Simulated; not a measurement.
# Ga3Mg3La3, PBE0: a self-consistent calculation at fixed positions

Program: an electronic-structure code (development build), plane waves with its own PAW datasets. The cell is strained, with displaced atoms. It was generated, and needn't be a real material.

## Input

Lengths are in Å, energies in eV and positions fractional. Keys for the starting density, mixing and convergence are left out.

```yaml
crystal:
  lattice:
    - [7.897582, -0.149089, -0.100993]
    - [-4.077906, 6.658963, -0.061325]
    - [-0.061058, -0.078063, 4.464997]
  atoms:
    - { symbol: Ga, position: [0.350086, 0.676854, 0.483281] }
    - { symbol: Ga, position: [0.663599, 0.334674, 0.518828] }
    - { symbol: Ga, position: [0.00313, 0.010821, 0.981516] }
    - { symbol: Mg, position: [0.237098, 0.010109, 0.503669] }
    - { symbol: Mg, position: [0.752548, 0.755226, 0.499583] }
    - { symbol: Mg, position: [0.010367, 0.243041, 0.51328] }
    - { symbol: La, position: [0.582364, 0.997196, 0.042008] }
    - { symbol: La, position: [0.416981, 0.422907, 0.022163] }
    - { symbol: La, position: [0.005694, 0.57119, 0.984127] }
kpoints:
  mp_grid: { grid: [2, 2, 2], shift: [0, 0, 0] }
magnetization:
  spin_polarized: false
scf:
  occupations: { method: fermi_dirac }
hamiltonian:
  pseudopotentials: { kind: paw }
  xc: pbe0
basis:
  ecutwfc: 420
```

## Result

The hybrid ran on the mesh above. Its free energy and density were then corrected to a 3×3×4 mesh, by adding the change that a PBE run showed between the two meshes.

- Free energy: -35887.7017 eV per cell, -3987.5224 eV per atom (its zero depends on the PAW datasets)
- Valence electrons: 102
- k-points at the start of the run: 8
- Spin: not polarised

Electrons near each atom are the smooth valence density's integral over a sphere (radii in Å: Ga 1.40, Mg 1.40, La 1.40). The spheres may overlap, only waves up to 11 Å⁻¹ are summed, and the values aren't ionic charges.

| Atom | Electrons |
|---|---|
| Ga 1 | 12.06 |
| Ga 2 | 12.02 |
| Ga 3 | 12.02 |
| Mg 4 | 8.91 |
| Mg 5 | 8.92 |
| Mg 6 | 8.95 |
| La 7 | 8.15 |
| La 8 | 8.16 |
| La 9 | 8.11 |

Long-wave Fourier components of the smooth valence density, as its integral over the cell times exp(-iG·r), in electrons:

| h k l | d, Å | Re | Im |
|---|---|---|---|
| 1 -1 0 | 6.887 | 5.32 | 2.17 |
| 1 0 0 | 6.653 | 2.23 | -0.59 |
| 0 1 0 | 6.578 | 3.48 | -1.12 |
| 0 0 1 | 4.462 | -16.1 | 0.26 |
| 2 -1 0 | 3.945 | 17.5 | 2.97 |
| 1 -2 0 | 3.898 | 19.2 | -2.77 |
| 1 0 -1 | 3.778 | 10.3 | -4.85 |
| 1 1 0 | 3.771 | 16.0 | -7.90 |
| 0 1 -1 | 3.754 | 4.75 | -0.66 |
| 1 -1 -1 | 3.754 | 3.38 | -0.15 |
| 1 -1 1 | 3.735 | 8.26 | 2.16 |
| 1 0 1 | 3.637 | 7.57 | 3.78 |
| 0 1 1 | 3.634 | 9.17 | -0.63 |
| 2 -2 0 | 3.443 | 2.19 | 0.47 |

This state isn't known to be the ground state.
